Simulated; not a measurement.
# NdN2, r2SCAN: a self-consistent calculation at fixed positions

Program: an electronic-structure code (development build), plane waves with its own PAW datasets. The cell is a known structure type with other elements put in, then strained and with its atoms displaced. It was generated, and needn't be a real material.

## Input

Lengths are in Å, energies in eV and positions fractional. Keys for the starting density, mixing and convergence are left out.

```yaml
crystal:
  lattice:
    - [-0.033884, 2.910198, 2.965702]
    - [2.777674, 0.040767, 2.891051]
    - [2.751149, 2.809023, 0.067291]
  atoms:
    - { symbol: Nd, position: [0.974782, 0.973792, 0.998706] }
    - { symbol: "N", position: [0.261846, 0.258649, 0.239107] }
    - { symbol: "N", position: [0.719129, 0.788366, 0.750135] }
kpoints:
  mp_grid: { grid: [5, 6, 6], shift: [0.5, 0.0, 0.0] }
magnetization:
  spin_polarized: false
scf:
  occupations: { method: fermi_dirac }
  lower_state_search: standard
hamiltonian:
  pseudopotentials: { kind: paw }
  xc: r2scan
basis:
  ecutwfc: 500
```

## Result

- Free energy: -8113.1437 eV per cell, -2704.3812 eV per atom (its zero depends on the PAW datasets)
- Energy extrapolated to zero smearing: -8113.0761 eV per cell
- Valence electrons: 24
- k-points at the start of the run: 92
- Spin: not polarised

Electrons near each atom are the smooth valence density's integral over a sphere (radii in Å: Nd 1.40, N 1.02). The spheres may overlap, only waves up to 11 Å⁻¹ are summed, and the values aren't ionic charges.

| Atom | Electrons |
|---|---|
| Nd 1 | 11.58 |
| N 2 | 4.60 |
| N 3 | 4.59 |

Long-wave Fourier components of the smooth valence density, as its integral over the cell times exp(-iG·r), in electrons:

| h k l | d, Å | Re | Im |
|---|---|---|---|
| 1 0 0 | 3.356 | 6.30 | 1.11 |
| 1 1 1 | 3.301 | 6.89 | 2.37 |
| 0 1 0 | 3.243 | 7.66 | 1.08 |
| 0 0 1 | 3.202 | 7.23 | 0.06 |
| 1 1 0 | 2.892 | -0.71 | 2.58 |
| 1 0 1 | 2.836 | -0.50 | 0.40 |
| 0 1 1 | 2.781 | -0.54 | 1.75 |
| 2 1 1 | 2.077 | 7.18 | 1.58 |
| 1 -1 0 | 2.007 | 6.92 | 0.81 |
| 1 0 -1 | 2.006 | 6.97 | 0.56 |
| 1 2 1 | 2.003 | 6.61 | 0.64 |
| 0 1 -1 | 1.977 | 6.70 | -0.24 |
| 1 1 2 | 1.965 | 6.60 | 0.88 |
| 2 1 0 | 1.763 | 2.29 | 0.92 |

This state isn't known to be the ground state.
